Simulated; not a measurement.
# Pr2Co2SiC, r2SCAN: a self-consistent calculation at fixed positions

Program: an electronic-structure code (development build), plane waves with its own PAW datasets. The cell matches entry 4338730 of the Crystallography Open Database, at 0.970 times its volume per atom.

## Input

Lengths are in Å, energies in eV and positions fractional. Keys for the starting density, mixing and convergence are left out.

```yaml
crystal:
  lattice:
    - [-1.98122, 3.022441, 4.449294]
    - [3.96244, 0.0, 0.0]
    - [1.98122, 3.022441, -4.449294]
  atoms:
    - { symbol: Pr, position: [0.30991, 0.80991, 0.69009] }
    - { symbol: Pr, position: [0.69009, 0.19009, 0.30991] }
    - { symbol: Co, position: [0.7956, 0.5, 0.7956] }
    - { symbol: Co, position: [0.2044, 0.5, 0.2044] }
    - { symbol: Si, position: [0.0, 0.0, 0.0] }
    - { symbol: C, position: [0.5, 0.5, 0.5] }
kpoints:
  mp_grid: { grid: [4, 5, 4], shift: [0.0, 0.5, 0.0] }
magnetization:
  spin_polarized: false
scf:
  occupations: { method: cold, width: 0.0174 }
hamiltonian:
  pseudopotentials: { kind: paw }
  xc: r2scan
basis:
  ecutwfc: 500
```

## Result

- Free energy: -25050.8250 eV per cell, -4175.1375 eV per atom (its zero depends on the PAW datasets)
- Energy extrapolated to zero smearing: -25050.8248 eV per cell
- Valence electrons: 68
- k-points at the start of the run: 27
- Spin: not polarised

Electrons near each atom are the smooth valence density's integral over a sphere (radii in Å: Pr 1.40, Co 1.39, Si 1.40, C 1.06). The spheres may overlap, only waves up to 11 Å⁻¹ are summed, and the values aren't ionic charges.

| Atom | Electrons |
|---|---|
| Pr 1 | 10.44 |
| Pr 2 | 10.44 |
| Co 3 | 17.32 |
| Co 4 | 17.32 |
| Si 5 | 3.55 |
| C 6 | 4.01 |

Long-wave Fourier components of the smooth valence density, as its integral over the cell times exp(-iG·r), in electrons:

| h k l | d, Å | Re | Im |
|---|---|---|---|
| 0 0 1 | 5.000 | 1.04 | 0.00 |
| 1 0 0 | 5.000 | 1.04 | 0.00 |
| 1 0 -1 | 4.449 | 22.6 | 0.00 |
| 0 1 0 | 3.620 | -23.5 | 0.00 |
| 1 -1 -1 | 3.620 | -23.5 | 0.00 |
| 0 1 1 | 3.314 | -16.2 | 0.00 |
| 1 -1 0 | 3.314 | -16.2 | 0.00 |
| 1 0 1 | 3.022 | -6.54 | 0.00 |
| 1 0 -2 | 2.663 | 13.6 | 0.00 |
| 2 0 -1 | 2.663 | 13.6 | 0.00 |
| 0 1 -1 | 2.658 | 2.83 | 0.00 |
| 1 1 0 | 2.658 | 2.83 | 0.00 |
| 1 -1 -2 | 2.658 | 2.83 | 0.00 |
| 2 -1 -1 | 2.658 | 2.83 | 0.00 |

This state isn't known to be the ground state.
